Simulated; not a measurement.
# N4S4Sr2C4, r2SCAN: a self-consistent calculation at fixed positions

Program: an electronic-structure code (development build), plane waves with its own PAW datasets. The cell matches entry 1532305 of the Crystallography Open Database, at 0.998 times its volume per atom.

## Input

Lengths are in Å, energies in eV and positions fractional. Keys for the starting density, mixing and convergence are left out.

```yaml
crystal:
  lattice:
    - [4.923605, 3.31188, 0.0]
    - [4.923605, -3.31188, 0.0]
    - [0.184374, 0.0, -8.187443]
  atoms:
    - { symbol: "N", position: [0.7204, 0.1626, 0.4471] }
    - { symbol: "N", position: [0.8374, 0.2796, 0.0529] }
    - { symbol: "N", position: [0.2796, 0.8374, 0.5529] }
    - { symbol: "N", position: [0.1626, 0.7204, 0.9471] }
    - { symbol: S, position: [0.2433, 0.3501, 0.3261] }
    - { symbol: S, position: [0.6499, 0.7567, 0.1739] }
    - { symbol: S, position: [0.7567, 0.6499, 0.6739] }
    - { symbol: S, position: [0.3501, 0.2433, 0.8261] }
    - { symbol: Sr, position: [0.098, 0.902, 0.25] }
    - { symbol: Sr, position: [0.902, 0.098, 0.75] }
    - { symbol: C, position: [0.5198, 0.2412, 0.3972] }
    - { symbol: C, position: [0.7588, 0.4802, 0.1028] }
    - { symbol: C, position: [0.4802, 0.7588, 0.6028] }
    - { symbol: C, position: [0.2412, 0.5198, 0.8972] }
kpoints:
  mp_grid: { grid: [4, 4, 3], shift: [0.0, 0.0, 0.0] }
magnetization:
  spin_polarized: false
scf:
  occupations: { method: cold, width: 0.1309 }
  lower_state_search: "off"
hamiltonian:
  pseudopotentials: { kind: paw }
  xc: r2scan
basis:
  ecutwfc: 500
```

## Result

- Free energy: -13287.3063 eV per cell, -949.0933 eV per atom (its zero depends on the PAW datasets)
- Energy extrapolated to zero smearing: -13287.3063 eV per cell
- Valence electrons: 80
- k-points at the start of the run: 17
- Spin: not polarised

Electrons near each atom are the smooth valence density's integral over a sphere (radii in Å: N 1.02, S 1.32, Sr 1.40, C 1.06). The spheres may overlap, only waves up to 11 Å⁻¹ are summed, and the values aren't ionic charges.

| Atom | Electrons |
|---|---|
| N 1 | 5.34 |
| N 2 | 5.34 |
| N 3 | 5.34 |
| N 4 | 5.34 |
| S 5 | 5.68 |
| S 6 | 5.68 |
| S 7 | 5.68 |
| S 8 | 5.68 |
| Sr 9 | 7.96 |
| Sr 10 | 7.96 |
| C 11 | 4.80 |
| C 12 | 4.80 |
| C 13 | 4.80 |
| C 14 | 4.80 |

Long-wave Fourier components of the smooth valence density, as its integral over the cell times exp(-iG·r), in electrons:

| h k l | d, Å | Re | Im |
|---|---|---|---|
| 1 0 0 | 5.496 | 3.91 | 0.00 |
| 0 1 0 | 5.496 | 3.91 | 0.00 |
| 1 1 0 | 4.922 | 13.2 | 0.00 |
| 1 0 1 | 4.590 | 8.27 | 0.00 |
| 0 1 1 | 4.590 | -8.27 | 0.00 |
| 1 0 -1 | 4.537 | 8.19 | 0.00 |
| 0 1 -1 | 4.537 | -8.19 | 0.00 |
| 0 0 2 | 4.094 | -4.93 | 0.00 |
| 1 -1 0 | 3.312 | -2.27 | 0.00 |
| 0 1 2 | 3.303 | 6.71 | 0.00 |
| 1 0 2 | 3.303 | 6.71 | 0.00 |
| 1 0 -2 | 3.263 | -17.7 | 0.00 |
| 0 1 -2 | 3.263 | -17.7 | 0.00 |
| 1 1 2 | 3.183 | -15.8 | 0.00 |

This state isn't known to be the ground state.
